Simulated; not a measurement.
# TlS2Ni, r2SCAN: a self-consistent calculation at fixed positions

Program: an electronic-structure code (development build), plane waves with its own PAW datasets. The cell is a known structure type with other elements put in, at an estimated volume. It was generated, and needn't be a real material.

## Input

Lengths are in Å, energies in eV and positions fractional. Keys for the starting density, mixing and convergence are left out.

```yaml
crystal:
  lattice:
    - [3.56333576, 0.0, 0.0]
    - [-1.78166839, 3.0859414, 0.0]
    - [-1.78166839, 1.02864375, 7.35899351]
  atoms:
    - { symbol: Tl, position: [0.1667, 0.8333, 0.5001] }
    - { symbol: S, position: [0.39, 0.61, 0.17] }
    - { symbol: Ni, position: [0.0, 0.0, 0.0] }
    - { symbol: S, position: [0.61, 0.39, 0.83] }
kpoints:
  mp_grid: { grid: [6, 6, 3], shift: [0.0, 0.0, 0.5] }
magnetization:
  spin_polarized: false
scf:
  occupations: { method: fermi_dirac, width: 0.0236 }
  lower_state_search: "off"
hamiltonian:
  pseudopotentials: { kind: paw }
  xc: r2scan
basis:
  ecutwfc: 500
```

## Result

- Free energy: -19116.6963 eV per cell, -4779.1741 eV per atom (its zero depends on the PAW datasets)
- Energy extrapolated to zero smearing: -19116.6920 eV per cell
- Valence electrons: 43
- k-points at the start of the run: 34
- Spin: not polarised

Electrons near each atom are the smooth valence density's integral over a sphere (radii in Å: Tl 1.40, S 1.32, Ni 1.38). The spheres may overlap, only waves up to 11 Å⁻¹ are summed, and the values aren't ionic charges.

| Atom | Electrons |
|---|---|
| Tl 1 | 11.19 |
| S 2 | 5.24 |
| Ni 3 | 17.59 |
| S 4 | 5.24 |

Long-wave Fourier components of the smooth valence density, as its integral over the cell times exp(-iG·r), in electrons:

| h k l | d, Å | Re | Im |
|---|---|---|---|
| 0 0 1 | 7.359 | 10.6 | 0.01 |
| 0 0 2 | 3.679 | 19.3 | -0.01 |
| 0 1 0 | 3.056 | 13.0 | 6.11 |
| 1 0 0 | 3.056 | 13.0 | -6.11 |
| 1 -1 -1 | 3.056 | 13.0 | 6.11 |
| 0 1 1 | 2.972 | 11.0 | -5.94 |
| 1 0 -1 | 2.972 | 11.0 | 5.94 |
| 1 -1 0 | 2.972 | 11.0 | -5.94 |
| 0 1 -1 | 2.693 | 5.88 | -5.31 |
| 1 0 1 | 2.693 | 5.88 | 5.31 |
| 1 -1 -2 | 2.693 | 5.88 | -5.32 |
| 0 1 2 | 2.529 | 18.6 | 4.90 |
| 1 0 -2 | 2.529 | 18.6 | -4.90 |
| 1 -1 1 | 2.529 | 18.6 | 4.90 |

This state isn't known to be the ground state.
